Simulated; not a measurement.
# F6CdSnY2Ir4, PBE: a self-consistent calculation at fixed positions

Program: an electronic-structure code (development build), plane waves with its own PAW datasets. The cell is a stack of two films. It was generated, and needn't be a real material.

## Input

Lengths are in Å, energies in eV and positions fractional. Keys for the starting density, mixing and convergence are left out.

```yaml
crystal:
  lattice:
    - [5.286506, 0.049618, 0.017886]
    - [-2.598352, 4.796827, -0.043216]
    - [0.031308, -0.066292, 9.203708]
  atoms:
    - { symbol: F, position: [0.818022, 0.799113, 0.059961] }
    - { symbol: F, position: [0.697259, 0.648927, 0.386046] }
    - { symbol: F, position: [0.232454, 0.688428, 0.234898] }
    - { symbol: F, position: [0.287012, 0.236803, 0.117098] }
    - { symbol: F, position: [0.84783, 0.114312, 0.307925] }
    - { symbol: F, position: [0.33713, 0.142861, 0.432468] }
    - { symbol: Cd, position: [0.581542, 0.005704, 0.095785] }
    - { symbol: Sn, position: [0.294432, 0.432811, 0.365877] }
    - { symbol: "Y", position: [0.838204, 0.404602, 0.804009] }
    - { symbol: "Y", position: [0.156399, 0.096275, 0.907903] }
    - { symbol: Ir, position: [0.368988, 0.433376, 0.6142], spin: 1.0 }
    - { symbol: Ir, position: [0.502033, 0.747546, 0.827957], spin: 1.0 }
    - { symbol: Ir, position: [0.356662, 0.897639, 0.616102], spin: 1.0 }
    - { symbol: Ir, position: [0.808522, 0.890605, 0.599793], spin: 1.0 }
kpoints:
  mp_grid: { grid: [4, 4, 2], shift: [0.5, 0.5, 0.0] }
magnetization:
  spin_polarized: true
scf:
  occupations: { method: gaussian, width: 0.0278 }
hamiltonian:
  pseudopotentials: { kind: paw }
  xc: pbe
basis:
  ecutwfc: 420
```

## Result

- Free energy: -74563.6022 eV per cell, -5325.9716 eV per atom (its zero depends on the PAW datasets)
- Energy extrapolated to zero smearing: -74563.6009 eV per cell
- Valence electrons: 166
- k-points at the start of the run: 16
- Spin: collinear
- Total spin moment of the cell: about -0.2 μB

Electrons near each atom are the smooth valence density's integral over a sphere (radii in Å: F 0.96, Cd 1.40, Sn 1.40, Y 1.40, Ir 1.40). The spheres may overlap, only waves up to 11 Å⁻¹ are summed, and the values aren't ionic charges. The spin moments are the program's own, from other spheres that don't overlap.

| Atom | Electrons | Spin moment, μB |
|---|---|---|
| F 1 | 6.71 | 0.00 |
| F 2 | 6.76 | 0.00 |
| F 3 | 6.70 | 0.00 |
| F 4 | 6.72 | 0.00 |
| F 5 | 6.66 | 0.00 |
| F 6 | 6.84 | 0.00 |
| Cd 7 | 18.82 | 0.00 |
| Sn 8 | 13.09 | 0.00 |
| Y 9 | 8.85 | -0.01 |
| Y 10 | 9.03 | 0.00 |
| Ir 11 | 16.38 | -0.02 |
| Ir 12 | 16.19 | -0.02 |
| Ir 13 | 16.16 | -0.01 |
| Ir 14 | 16.03 | -0.06 |

Long-wave Fourier components of the smooth valence density, as its integral over the cell times exp(-iG·r), in electrons:

| h k l | d, Å | Re | Im |
|---|---|---|---|
| 0 0 1 | 9.203 | -12.5 | 11.4 |
| 0 1 0 | 4.821 | 20.7 | 12.7 |
| 1 0 0 | 4.672 | -34.9 | -10.5 |
| 0 0 2 | 4.601 | 0.91 | -18.0 |
| 1 -1 0 | 4.599 | 17.2 | 29.3 |
| 0 1 -1 | 4.296 | 29.2 | 0.69 |
| 0 1 1 | 4.245 | 1.29 | -3.22 |
| 1 0 -1 | 4.167 | 3.19 | 18.8 |
| 1 0 1 | 4.165 | 0.95 | 8.07 |
| 1 -1 1 | 4.135 | -17.4 | 2.37 |
| 1 -1 -1 | 4.093 | -17.6 | -2.76 |
| 0 1 -2 | 3.353 | 7.77 | 22.0 |
| 0 1 2 | 3.305 | 24.0 | -29.3 |
| 1 0 -2 | 3.280 | -5.22 | -11.4 |

This state isn't known to be the ground state.
